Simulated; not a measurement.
# Ag2GdNb, PBE with spin-orbit coupling: a self-consistent calculation at fixed positions

Program: an electronic-structure code (development build), plane waves with its own PAW datasets. The cell is a known structure type with other elements put in, then strained and with its atoms displaced. It was generated, and needn't be a real material.

## Input

Lengths are in Å, energies in eV and positions fractional. Keys for the starting density, mixing and convergence are left out.

```yaml
crystal:
  lattice:
    - [-0.050496, 3.419159, 3.317657]
    - [3.340259, -0.037968, 3.305129]
    - [3.356316, 3.422688, -0.054025]
  atoms:
    - { symbol: Ag, position: [0.246255, 0.226666, 0.25911] }
    - { symbol: Ag, position: [0.732159, 0.754921, 0.746366] }
    - { symbol: Gd, position: [0.990796, 0.987793, 0.018228], spin: 7, spin_axis: [0.51415, -0.34428, 0.78557] }
    - { symbol: Nb, position: [0.495073, 0.50719, 0.49399], spin: 1, spin_axis: [0.51415, -0.34428, 0.78557] }
kpoints:
  mp_grid: { grid: [5, 5, 5], shift: [0.0, 0.0, 0.5] }
magnetization:
  noncollinear: true
  spin_orbit: true
scf:
  occupations: { method: fermi_dirac }
hamiltonian:
  pseudopotentials: { kind: paw_fr }
  xc: pbe
basis:
  ecutwfc: 420
```

## Result

- Free energy: -29080.2729 eV per cell, -7270.0682 eV per atom (its zero depends on the PAW datasets)
- Energy extrapolated to zero smearing: -29080.2108 eV per cell
- Valence electrons: 69
- k-points at the start of the run: 125
- Spin: spinor wavefunctions
- Total spin moment of the cell: about (5.8, 1.8, 6.0) μB

Electrons near each atom are the smooth valence density's integral over a sphere (radii in Å: Ag 1.40, Gd 1.40, Nb 1.40). The spheres may overlap, only waves up to 11 Å⁻¹ are summed, and the values aren't ionic charges. The spin moments are the program's own, under a smooth weight round each atom that overlaps its neighbours', so an atom can show some of a neighbour's spin and they needn't add up to the total.

| Atom | Electrons | Spin moment (x, y, z), μB |
|---|---|---|
| Ag 1 | 18.30 | 0.05, 0.02, 0.05 |
| Ag 2 | 18.30 | 0.05, 0.02, 0.05 |
| Gd 3 | 15.88 | 4.54, 1.37, 4.74 |
| Nb 4 | 11.19 | 0.48, 0.16, 0.50 |

Long-wave Fourier components of the smooth valence density, as its integral over the cell times exp(-iG·r), in electrons:

| h k l | d, Å | Re | Im |
|---|---|---|---|
| 0 0 1 | 3.936 | 2.76 | -1.77 |
| 1 0 0 | 3.930 | 2.70 | 0.38 |
| 0 1 0 | 3.909 | 6.60 | 1.52 |
| 1 1 1 | 3.851 | 3.86 | 0.04 |
| 1 0 1 | 3.440 | -8.15 | -1.52 |
| 0 1 1 | 3.373 | -8.19 | -1.61 |
| 1 1 0 | 3.338 | -8.10 | -2.00 |
| 1 -1 0 | 2.421 | 34.1 | 0.44 |
| 0 1 -1 | 2.410 | 33.8 | 2.70 |
| 1 0 -1 | 2.397 | 33.7 | 3.13 |
| 1 1 2 | 2.396 | 33.8 | 1.41 |
| 2 1 1 | 2.381 | 33.3 | 4.50 |
| 1 2 1 | 2.349 | 32.8 | 4.01 |
| 1 -1 1 | 2.074 | -0.16 | -1.35 |

This state isn't known to be the ground state.
